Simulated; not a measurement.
# Ba2CoMoO6, r2SCAN: a self-consistent calculation at fixed positions

Program: an electronic-structure code (development build), plane waves with its own PAW datasets. The cell is a known structure type with other elements put in, at an estimated volume. It was generated, and needn't be a real material.

## Input

Lengths are in Å, energies in eV and positions fractional. Keys for the starting density, mixing and convergence are left out.

```yaml
crystal:
  lattice:
    - [0.0, 4.01937157, 4.01937157]
    - [4.01937157, 0.0, 4.01937157]
    - [4.01937157, 4.01937157, 0.0]
  atoms:
    - { symbol: Ba, position: [0.25, 0.25, 0.25] }
    - { symbol: Ba, position: [0.75, 0.75, 0.75] }
    - { symbol: Co, position: [0.0, 0.0, 0.0] }
    - { symbol: Mo, position: [0.5, 0.5, 0.5] }
    - { symbol: O, position: [0.7395, 0.2605, 0.2605] }
    - { symbol: O, position: [0.2605, 0.7395, 0.2605] }
    - { symbol: O, position: [0.2605, 0.7395, 0.7395] }
    - { symbol: O, position: [0.7395, 0.2605, 0.7395] }
    - { symbol: O, position: [0.2605, 0.2605, 0.7395] }
    - { symbol: O, position: [0.7395, 0.7395, 0.2605] }
kpoints:
  mp_grid: { grid: [4, 4, 4], shift: [0.0, 0.0, 0.0] }
magnetization:
  spin_polarized: false
scf:
  occupations: { method: fermi_dirac }
  lower_state_search: "off"
hamiltonian:
  pseudopotentials: { kind: paw }
  xc: r2scan
basis:
  ecutwfc: 500
```

## Result

- Free energy: -25447.8123 eV per cell, -2544.7812 eV per atom (its zero depends on the PAW datasets)
- Energy extrapolated to zero smearing: -25447.7400 eV per cell
- Valence electrons: 87
- k-points at the start of the run: 8
- Spin: not polarised

Electrons near each atom are the smooth valence density's integral over a sphere (radii in Å: Ba 1.40, Co 1.39, Mo 1.40, O 0.95). The spheres may overlap, only waves up to 11 Å⁻¹ are summed, and the values aren't ionic charges.

| Atom | Electrons |
|---|---|
| Ba 1 | 7.39 |
| Ba 2 | 7.39 |
| Co 3 | 16.56 |
| Mo 4 | 13.67 |
| O 5 | 5.75 |
| O 6 | 5.75 |
| O 7 | 5.75 |
| O 8 | 5.75 |
| O 9 | 5.75 |
| O 10 | 5.75 |

Long-wave Fourier components of the smooth valence density, as its integral over the cell times exp(-iG·r), in electrons:

| h k l | d, Å | Re | Im |
|---|---|---|---|
| 0 0 1 | 4.641 | 2.17 | 0.00 |
| 0 1 0 | 4.641 | 2.17 | 0.00 |
| 1 0 0 | 4.641 | 2.17 | 0.00 |
| 1 1 1 | 4.641 | 2.17 | 0.00 |
| 0 1 1 | 4.019 | 23.4 | 0.00 |
| 1 0 1 | 4.019 | 23.4 | 0.00 |
| 1 1 0 | 4.019 | 23.4 | 0.00 |
| 0 1 -1 | 2.842 | 16.8 | 0.00 |
| 1 0 -1 | 2.842 | 16.8 | 0.00 |
| 1 1 2 | 2.842 | 16.8 | 0.00 |
| 1 2 1 | 2.842 | 16.8 | 0.00 |
| 1 -1 0 | 2.842 | 16.8 | 0.00 |
| 2 1 1 | 2.842 | 16.8 | 0.00 |
| 0 1 2 | 2.424 | 5.78 | 0.00 |

This state isn't known to be the ground state.
